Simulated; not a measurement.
# ZrGe2, PBE: a self-consistent calculation at fixed positions

Program: an electronic-structure code (development build), plane waves with its own PAW datasets. The cell is a known structure type with other elements put in, then strained and with its atoms displaced. It was generated, and needn't be a real material.

## Input

Lengths are in Å, energies in eV and positions fractional. Keys for the starting density, mixing and convergence are left out.

```yaml
crystal:
  lattice:
    - [1.894862, 3.299736, 0.030513]
    - [-1.895203, 3.299933, -0.008142]
    - [0.042991, 0.014364, 4.207842]
  atoms:
    - { symbol: Zr, position: [0.012189, 0.969908, 0.030998] }
    - { symbol: Ge, position: [0.34212, 0.318145, 0.540292] }
    - { symbol: Ge, position: [0.676931, 0.644235, 0.459918] }
kpoints:
  mp_grid: { grid: [6, 6, 4], shift: [0.5, 0.0, 0.0] }
magnetization:
  spin_polarized: false
scf:
  occupations: { method: fermi_dirac }
  lower_state_search: "off"
hamiltonian:
  pseudopotentials: { kind: paw }
  xc: pbe
basis:
  ecutwfc: 420
```

## Result

- Free energy: -12772.5530 eV per cell, -4257.5177 eV per atom (its zero depends on the PAW datasets)
- Energy extrapolated to zero smearing: -12772.5208 eV per cell
- Valence electrons: 40
- k-points at the start of the run: 72
- Spin: not polarised

Electrons near each atom are the smooth valence density's integral over a sphere (radii in Å: Zr 1.40, Ge 1.40). The spheres may overlap, only waves up to 11 Å⁻¹ are summed, and the values aren't ionic charges.

| Atom | Electrons |
|---|---|
| Zr 1 | 10.02 |
| Ge 2 | 13.65 |
| Ge 3 | 13.69 |

Long-wave Fourier components of the smooth valence density, as its integral over the cell times exp(-iG·r), in electrons:

| h k l | d, Å | Re | Im |
|---|---|---|---|
| 0 0 1 | 4.207 | -14.0 | -1.58 |
| 1 1 0 | 3.300 | -3.37 | 0.16 |
| 0 1 0 | 3.287 | -4.12 | -0.01 |
| 1 0 0 | 3.286 | -3.60 | 0.11 |
| 1 0 1 | 2.617 | 17.2 | -2.10 |
| 0 1 -1 | 2.608 | 9.64 | 2.47 |
| 1 1 1 | 2.605 | 9.29 | -0.17 |
| 1 1 -1 | 2.588 | 16.7 | 2.21 |
| 0 1 1 | 2.572 | 17.3 | 1.43 |
| 1 0 -1 | 2.564 | 9.32 | 0.31 |
| 0 0 2 | 2.104 | 16.5 | -1.32 |
| 1 2 0 | 1.903 | 16.5 | 3.30 |
| 2 1 0 | 1.902 | 16.8 | 0.08 |
| 1 -1 0 | 1.895 | 16.4 | -3.21 |

This state isn't known to be the ground state.
